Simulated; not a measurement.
# I6PdRb2, PBE: a self-consistent calculation at fixed positions

Program: an electronic-structure code (development build), plane waves with its own PAW datasets. The cell is strained, with displaced atoms. It was generated, and needn't be a real material.

## Input

Lengths are in Å, energies in eV and positions fractional. Keys for the starting density, mixing and convergence are left out.

```yaml
crystal:
  lattice:
    - [0.000121, 5.679502, 5.675779]
    - [5.679025, 0.002907, 5.672993]
    - [5.684577, 5.682269, -0.002646]
  atoms:
    - { symbol: I, position: [0.766475, 0.23462, 0.238454] }
    - { symbol: I, position: [0.239152, 0.763824, 0.22594] }
    - { symbol: I, position: [0.246755, 0.765396, 0.76049] }
    - { symbol: I, position: [0.757876, 0.250037, 0.748078] }
    - { symbol: I, position: [0.245966, 0.233345, 0.757396] }
    - { symbol: I, position: [0.759396, 0.759708, 0.23141] }
    - { symbol: Pd, position: [0.007822, 0.99481, 0.000159] }
    - { symbol: Rb, position: [0.252876, 0.251079, 0.24571] }
    - { symbol: Rb, position: [0.737848, 0.748797, 0.760865] }
kpoints:
  mp_grid: { grid: [3, 3, 3], shift: [0.0, 0.0, 0.5] }
magnetization:
  spin_polarized: false
scf:
  occupations: { method: fermi_dirac }
  lower_state_search: "off"
hamiltonian:
  pseudopotentials: { kind: paw }
  xc: pbe
basis:
  ecutwfc: 420
```

## Result

- Free energy: -58591.7497 eV per cell, -6510.1944 eV per atom (its zero depends on the PAW datasets)
- Energy extrapolated to zero smearing: -58591.7078 eV per cell
- Valence electrons: 138
- k-points at the start of the run: 14
- Spin: not polarised

Electrons near each atom are the smooth valence density's integral over a sphere (radii in Å: I 1.40, Pd 1.40, Rb 1.40). The spheres may overlap, only waves up to 11 Å⁻¹ are summed, and the values aren't ionic charges.

| Atom | Electrons |
|---|---|
| I 1 | 15.07 |
| I 2 | 15.09 |
| I 3 | 15.07 |
| I 4 | 15.05 |
| I 5 | 15.06 |
| I 6 | 15.06 |
| Pd 7 | 17.26 |
| Rb 8 | 7.44 |
| Rb 9 | 7.44 |

Long-wave Fourier components of the smooth valence density, as its integral over the cell times exp(-iG·r), in electrons:

| h k l | d, Å | Re | Im |
|---|---|---|---|
| 0 0 1 | 6.562 | 23.5 | 0.25 |
| 1 1 1 | 6.558 | 23.3 | -0.20 |
| 1 0 0 | 6.558 | 20.4 | -0.86 |
| 0 1 0 | 6.553 | 22.8 | 0.50 |
| 0 1 1 | 5.682 | 31.0 | 3.43 |
| 1 0 1 | 5.679 | 31.0 | -4.09 |
| 1 1 0 | 5.676 | 30.9 | -3.00 |
| 1 1 2 | 4.019 | 0.66 | -0.85 |
| 1 0 -1 | 4.017 | 0.18 | 0.50 |
| 1 -1 0 | 4.015 | 0.26 | -2.06 |
| 2 1 1 | 4.015 | 0.11 | -4.45 |
| 0 1 -1 | 4.015 | 0.52 | 4.05 |
| 1 2 1 | 4.013 | 0.61 | -0.19 |
| 0 1 2 | 3.428 | 10.5 | 0.82 |

This state isn't known to be the ground state.
